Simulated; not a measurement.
# AuCrS2, a composed functional: a self-consistent calculation at fixed positions

Program: an electronic-structure code (development build), plane waves with its own PAW datasets. The cell matches entry 1510099 of the Crystallography Open Database, at 0.977 times its volume per atom.

## Input

Lengths are in Å, energies in eV and positions fractional. Keys for the starting density, mixing and convergence are left out.

```yaml
crystal:
  lattice:
    - [1.727766, 2.992579, 0.0]
    - [-1.727766, 2.992579, 0.0]
    - [-1.727766, 0.997523, 7.099336]
  atoms:
    - { symbol: Au, position: [0.8327, 0.3346, 0.4982] }
    - { symbol: Cr, position: [0.3333, 0.3334, 0.9999], spin: 3.0 }
    - { symbol: S, position: [0.9403, 0.1194, 0.821] }
    - { symbol: S, position: [0.7253, 0.5494, 0.176] }
kpoints:
  mp_grid: { grid: [4, 4, 2], shift: [0, 0, 0] }
magnetization:
  spin_polarized: true
scf:
  occupations: { method: gaussian, width: 0.0839 }
hamiltonian:
  pseudopotentials: { kind: paw }
  xc:
    exchange: pbe
    correlation: pbe
    exx: { coeff: 0.437, omega: 0.236 }
basis:
  ecutwfc: 420
```

## Result

The hybrid ran on the mesh above. Its free energy and density were then corrected to a 6×6×3 mesh, by adding the change that a PBE run showed between the two meshes.

- Free energy: -18340.0834 eV per cell, -4585.0209 eV per atom (its zero depends on the PAW datasets)
- Valence electrons: 45
- k-points at the start of the run: 14
- Spin: collinear
- Total spin moment of the cell: about 3.0 μB

Electrons near each atom are the smooth valence density's integral over a sphere (radii in Å: Au 1.40, Cr 1.40, S 1.32). The spheres may overlap, only waves up to 11 Å⁻¹ are summed, and the values aren't ionic charges. The spin moments are the program's own, from other spheres that don't overlap.

| Atom | Electrons | Spin moment, μB |
|---|---|---|
| Au 1 | 17.96 | -0.01 |
| Cr 2 | 13.55 | 2.83 |
| S 3 | 5.66 | -0.07 |
| S 4 | 5.67 | -0.07 |

Long-wave Fourier components of the smooth valence density, as its integral over the cell times exp(-iG·r), in electrons:

| h k l | d, Å | Re | Im |
|---|---|---|---|
| 0 0 1 | 7.099 | 0.06 | -0.14 |
| 0 0 2 | 3.550 | 19.5 | 0.24 |
| 1 0 0 | 2.963 | 3.13 | 5.54 |
| 1 1 0 | 2.963 | 3.13 | -5.54 |
| 0 1 1 | 2.963 | 3.14 | 5.53 |
| 0 1 0 | 2.881 | -10.8 | -18.5 |
| 1 0 -1 | 2.881 | -10.8 | -18.5 |
| 1 1 1 | 2.881 | -10.8 | 18.5 |
| 1 0 1 | 2.609 | -7.42 | -13.1 |
| 1 1 -1 | 2.609 | -7.42 | 13.1 |
| 0 1 2 | 2.609 | -7.42 | -13.1 |
| 0 1 -1 | 2.449 | -0.77 | -1.57 |
| 1 0 -2 | 2.449 | -0.77 | -1.57 |
| 1 1 2 | 2.449 | -0.77 | 1.57 |

This state isn't known to be the ground state.
